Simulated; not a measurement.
# Ga4Ag4, a composed functional: a self-consistent calculation at fixed positions

Program: an electronic-structure code (development build), plane waves with its own PAW datasets. The cell is a slab in vacuum. It was generated, and needn't be a real material.

## Input

Lengths are in Å, energies in eV and positions fractional. Keys for the starting density, mixing and convergence are left out.

```yaml
crystal:
  lattice:
    - [3.154587, 0.0, 0.0]
    - [0.087969, 4.285636, 0.0]
    - [0.0, 0.0, 16.270981]
  atoms:
    - { symbol: Ga, position: [0.484123, 0.265025, 0.074648] }
    - { symbol: Ga, position: [0.502714, 0.725641, 0.205564] }
    - { symbol: Ga, position: [0.528283, 0.226161, 0.336011] }
    - { symbol: Ga, position: [0.64298, 0.786513, 0.472059] }
    - { symbol: Ag, position: [0.042336, 0.783346, 0.060046] }
    - { symbol: Ag, position: [0.999189, 0.224084, 0.19181] }
    - { symbol: Ag, position: [0.056982, 0.783273, 0.329423] }
    - { symbol: Ag, position: [0.128389, 0.316174, 0.465838] }
kpoints:
  mp_grid: { grid: [6, 4, 1], shift: [0.5, 0.5, 0.0] }
magnetization:
  spin_polarized: false
scf:
  occupations: { method: methfessel_paxton, width: 0.0821 }
  lower_state_search: "off"
hamiltonian:
  pseudopotentials: { kind: paw }
  xc: { exchange: rpw86, correlation: pbe }
basis:
  ecutwfc: 420
```

## Result

- Free energy: -45796.3243 eV per cell, -5724.5405 eV per atom (its zero depends on the PAW datasets)
- Energy extrapolated to zero smearing: -45796.3237 eV per cell
- Valence electrons: 128
- k-points at the start of the run: 12
- Spin: not polarised

Electrons near each atom are the smooth valence density's integral over a sphere (radii in Å: Ga 1.40, Ag 1.40). The spheres may overlap, only waves up to 11 Å⁻¹ are summed, and the values aren't ionic charges.

| Atom | Electrons |
|---|---|
| Ga 1 | 12.24 |
| Ga 2 | 12.28 |
| Ga 3 | 12.31 |
| Ga 4 | 12.05 |
| Ag 5 | 18.15 |
| Ag 6 | 18.42 |
| Ag 7 | 18.43 |
| Ag 8 | 18.22 |

Long-wave Fourier components of the smooth valence density, as its integral over the cell times exp(-iG·r), in electrons:

| h k l | d, Å | Re | Im |
|---|---|---|---|
| 0 0 1 | 16.271 | -7.38 | -76.0 |
| 0 0 2 | 8.136 | 8.87 | -3.05 |
| 0 0 3 | 5.424 | -9.48 | -26.0 |
| 0 1 0 | 4.286 | 4.03 | 0.59 |
| 0 1 1 | 4.144 | 3.48 | -1.03 |
| 0 1 -1 | 4.144 | 4.08 | 8.32 |
| 0 0 4 | 4.068 | 9.70 | -4.85 |
| 0 1 2 | 3.792 | -7.92 | 0.89 |
| 0 1 -2 | 3.792 | -0.74 | 0.58 |
| 0 1 3 | 3.363 | 5.06 | 15.2 |
| 0 1 -3 | 3.363 | 8.81 | 13.8 |
| 0 0 5 | 3.254 | -13.0 | -17.5 |
| 1 0 0 | 3.154 | 13.3 | -9.23 |
| 1 0 1 | 3.096 | -3.48 | -7.90 |

This state isn't known to be the ground state.
